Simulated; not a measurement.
# SrSn2As2Pb2Au2La2, PBEsol: a self-consistent calculation at fixed positions

Program: an electronic-structure code (development build), plane waves with its own PAW datasets. The cell is a stack of two films. It was generated, and needn't be a real material.

## Input

Lengths are in Å, energies in eV and positions fractional. Keys for the starting density, mixing and convergence are left out.

```yaml
crystal:
  lattice:
    - [4.613881, -0.003291, 0.003196]
    - [2.309791, -3.983809, 0.006954]
    - [0.012282, -0.023769, 17.668875]
  atoms:
    - { symbol: Sr, position: [0.131088, 0.872551, 0.310258] }
    - { symbol: Sn, position: [0.435324, 0.207759, 0.146403] }
    - { symbol: Sn, position: [0.124512, 0.873164, 0.035246] }
    - { symbol: As, position: [0.45776, 0.203895, 0.411561] }
    - { symbol: As, position: [0.793733, 0.536272, 0.210575] }
    - { symbol: Pb, position: [0.372447, 0.056067, 0.51375] }
    - { symbol: Pb, position: [0.733362, 0.395313, 0.77563] }
    - { symbol: Au, position: [0.737873, 0.382131, 0.579545] }
    - { symbol: Au, position: [0.052823, 0.741161, 0.838832] }
    - { symbol: La, position: [0.075829, 0.718874, 0.645095] }
    - { symbol: La, position: [0.381216, 0.073407, 0.909019] }
kpoints:
  mp_grid: { grid: [5, 5, 1], shift: [0.0, 0.5, 0.0] }
magnetization:
  spin_polarized: false
scf:
  occupations: { method: gaussian, width: 0.0294 }
  lower_state_search: "off"
hamiltonian:
  pseudopotentials: { kind: paw }
  xc: pbesol
basis:
  ecutwfc: 420
```

## Result

- Free energy: -86864.8666 eV per cell, -7896.8061 eV per atom (its zero depends on the PAW datasets)
- Energy extrapolated to zero smearing: -86864.8627 eV per cell
- Valence electrons: 156
- k-points at the start of the run: 13
- Spin: not polarised

Electrons near each atom are the smooth valence density's integral over a sphere (radii in Å: Sr 1.40, Sn 1.40, As 1.40, Pb 1.40, Au 1.40, La 1.40). The spheres may overlap, only waves up to 11 Å⁻¹ are summed, and the values aren't ionic charges.

| Atom | Electrons |
|---|---|
| Sr 1 | 8.03 |
| Sn 2 | 12.10 |
| Sn 3 | 12.16 |
| As 4 | 14.65 |
| As 5 | 13.95 |
| Pb 6 | 12.61 |
| Pb 7 | 12.12 |
| Au 8 | 18.00 |
| Au 9 | 17.98 |
| La 10 | 8.26 |
| La 11 | 8.30 |

Long-wave Fourier components of the smooth valence density, as its integral over the cell times exp(-iG·r), in electrons:

| h k l | d, Å | Re | Im |
|---|---|---|---|
| 0 0 1 | 17.669 | -6.34 | 8.59 |
| 0 0 2 | 8.834 | -0.54 | -3.57 |
| 0 0 3 | 5.890 | -30.4 | 10.2 |
| 0 0 4 | 4.417 | -10.7 | -16.3 |
| 1 1 0 | 3.995 | 6.31 | 4.31 |
| 1 0 0 | 3.990 | -0.38 | -1.54 |
| 0 1 0 | 3.982 | -0.21 | -8.10 |
| 1 1 1 | 3.899 | 2.46 | 25.9 |
| 1 1 -1 | 3.894 | 6.38 | -10.3 |
| 1 0 -1 | 3.892 | 24.6 | -26.2 |
| 1 0 1 | 3.892 | 11.2 | 5.29 |
| 0 1 1 | 3.887 | -4.91 | 13.8 |
| 0 1 -1 | 3.882 | 14.7 | 30.7 |
| 1 1 2 | 3.643 | -22.4 | -4.18 |

This state isn't known to be the ground state.
